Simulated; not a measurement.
# C2As2Cd2, r2SCAN: a self-consistent calculation at fixed positions

Program: an electronic-structure code (development build), plane waves with its own PAW datasets. The cell is a known structure type with other elements put in, then strained and with its atoms displaced. It was generated, and needn't be a real material.

## Input

Lengths are in Å, energies in eV and positions fractional. Keys for the starting density, mixing and convergence are left out.

```yaml
crystal:
  lattice:
    - [3.888439, 0.040323, -0.008734]
    - [0.040323, 4.000957, -0.036888]
    - [-0.013988, -0.05908, 6.415577]
  atoms:
    - { symbol: C, position: [0.025259, 0.993614, 0.972505] }
    - { symbol: C, position: [0.499731, 0.511585, 0.009287] }
    - { symbol: As, position: [0.967409, 0.518713, 0.725743] }
    - { symbol: As, position: [0.520202, 0.983406, 0.269071] }
    - { symbol: Cd, position: [0.016655, 0.45469, 0.328528] }
    - { symbol: Cd, position: [0.50097, 0.975298, 0.677697] }
kpoints:
  mp_grid: { grid: [5, 5, 3], shift: [0.5, 0.0, 0.0] }
magnetization:
  spin_polarized: false
scf:
  occupations: { method: fermi_dirac }
  lower_state_search: "off"
hamiltonian:
  pseudopotentials: { kind: paw }
  xc: r2scan
basis:
  ecutwfc: 500
```

## Result

- Free energy: -26757.7721 eV per cell, -4459.6287 eV per atom (its zero depends on the PAW datasets)
- Energy extrapolated to zero smearing: -26757.7131 eV per cell
- Valence electrons: 78
- k-points at the start of the run: 38
- Spin: not polarised

Electrons near each atom are the smooth valence density's integral over a sphere (radii in Å: C 1.06, As 1.40, Cd 1.40). The spheres may overlap, only waves up to 11 Å⁻¹ are summed, and the values aren't ionic charges.

| Atom | Electrons |
|---|---|
| C 1 | 3.13 |
| C 2 | 3.12 |
| As 3 | 14.02 |
| As 4 | 13.97 |
| Cd 5 | 18.79 |
| Cd 6 | 18.82 |

Long-wave Fourier components of the smooth valence density, as its integral over the cell times exp(-iG·r), in electrons:

| h k l | d, Å | Re | Im |
|---|---|---|---|
| 0 0 1 | 6.415 | -13.2 | 0.65 |
| 0 1 0 | 4.000 | 0.49 | 0.92 |
| 1 0 0 | 3.888 | -0.28 | 1.85 |
| 0 1 -1 | 3.422 | 6.41 | -3.55 |
| 0 1 1 | 3.366 | -5.10 | 5.24 |
| 1 0 -1 | 3.331 | 1.29 | 3.78 |
| 1 0 1 | 3.319 | -2.97 | -4.23 |
| 0 0 2 | 3.207 | -31.8 | 0.52 |
| 1 1 0 | 2.817 | -40.4 | -5.22 |
| 1 -1 0 | 2.760 | -38.5 | 5.80 |
| 1 1 -1 | 2.594 | 16.2 | 1.59 |
| 1 1 1 | 2.564 | 17.5 | 1.56 |
| 1 -1 1 | 2.544 | 23.3 | -3.41 |
| 1 -1 -1 | 2.526 | 8.99 | -2.58 |

This state isn't known to be the ground state.
